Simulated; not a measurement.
# Cr4F12, PBE +U: a self-consistent calculation at fixed positions

Program: an electronic-structure code (development build), plane waves with its own PAW datasets. The cell matches entry 2102657 of the Crystallography Open Database, at 1.000 times its volume per atom.

## Input

Lengths are in Å, energies in eV and positions fractional. Keys for the starting density, mixing and convergence are left out.

```yaml
crystal:
  lattice:
    - [2.33222165, -1.34650684, 8.79568451]
    - [-2.33222165, 1.34650684, 4.39784226]
    - [2.33222165, 4.03952052, 0.0]
  atoms:
    - { symbol: Cr, position: [0.0, 0.0, 0.0] }
    - { symbol: Cr, position: [0.5, 0.0, 0.5] }
    - { symbol: Cr, position: [0.0, 0.5, 0.5] }
    - { symbol: Cr, position: [0.5, 0.5, 0.0] }
    - { symbol: F, position: [0.079, 0.592, 0.829] }
    - { symbol: F, position: [0.579, 0.592, 0.329] }
    - { symbol: F, position: [0.421, 0.908, 0.829] }
    - { symbol: F, position: [0.921, 0.908, 0.329] }
    - { symbol: F, position: [0.25, 0.25, 0.342] }
    - { symbol: F, position: [0.75, 0.25, 0.842] }
    - { symbol: F, position: [0.421, 0.408, 0.671] }
    - { symbol: F, position: [0.921, 0.408, 0.171] }
    - { symbol: F, position: [0.079, 0.092, 0.671] }
    - { symbol: F, position: [0.579, 0.092, 0.171] }
    - { symbol: F, position: [0.25, 0.75, 0.158] }
    - { symbol: F, position: [0.75, 0.75, 0.658] }
kpoints:
  mp_grid: { grid: [3, 5, 4], shift: [0.5, 0.5, 0.5] }
magnetization:
  spin_polarized: true
scf:
  occupations: { method: gaussian, width: 0.2061 }
hamiltonian:
  pseudopotentials: { kind: paw }
  xc: pbe
  hubbard:
    projectors: all-electron-ortho-atomic
    sites: [{ species: Cr, l: d, u_eff: 4.48 }]
basis:
  ecutwfc: 420
```

## Result

- Free energy: -23210.3553 eV per cell, -1450.6472 eV per atom (its zero depends on the PAW datasets)
- Energy extrapolated to zero smearing: -23210.3553 eV per cell
- Valence electrons: 140
- k-points at the start of the run: 30 (the crystal's symmetry wasn't imposed)
- Spin: collinear
- Total spin moment of the cell: about 12.0 μB

Electrons near each atom are the smooth valence density's integral over a sphere (radii in Å: Cr 1.40, F 0.96). The spheres may overlap, only waves up to 11 Å⁻¹ are summed, and the values aren't ionic charges. The spin moments are the program's own, from other spheres that don't overlap.

| Atom | Electrons | Spin moment, μB |
|---|---|---|
| Cr 1 | 14.44 | 2.40 |
| Cr 2 | 14.44 | 2.40 |
| Cr 3 | 14.44 | 2.40 |
| Cr 4 | 14.44 | 2.40 |
| F 5 | 6.79 | 0.01 |
| F 6 | 6.79 | 0.01 |
| F 7 | 6.79 | 0.01 |
| F 8 | 6.79 | 0.01 |
| F 9 | 6.79 | 0.01 |
| F 10 | 6.79 | 0.01 |
| F 11 | 6.79 | 0.01 |
| F 12 | 6.79 | 0.01 |
| F 13 | 6.79 | 0.01 |
| F 14 | 6.79 | 0.01 |
| F 15 | 6.79 | 0.01 |
| F 16 | 6.79 | 0.01 |

Long-wave Fourier components of the smooth valence density, as its integral over the cell times exp(-iG·r), in electrons:

| h k l | d, Å | Re | Im |
|---|---|---|---|
| 1 1 -1 | 3.445 | 41.6 | 0.00 |
| 2 0 0 | 3.445 | 41.6 | 0.00 |
| 1 1 1 | 3.445 | 41.6 | 0.00 |
| 2 2 0 | 2.555 | 31.0 | 0.00 |
| 3 1 1 | 2.555 | 31.0 | 0.00 |
| 3 1 -1 | 2.555 | 31.0 | 0.00 |
| 1 -1 1 | 2.332 | 3.01 | 0.00 |
| 0 0 2 | 2.332 | 3.01 | 0.00 |
| 1 -1 -1 | 2.332 | 3.01 | 0.00 |
| 4 2 0 | 2.199 | -23.7 | 0.00 |
| 1 2 -1 | 2.060 | -42.8 | 0.00 |
| 3 0 1 | 2.060 | 42.8 | 0.00 |
| 1 2 1 | 2.060 | 42.8 | 0.00 |
| 2 1 2 | 2.060 | -42.8 | 0.00 |

This state isn't known to be the ground state.
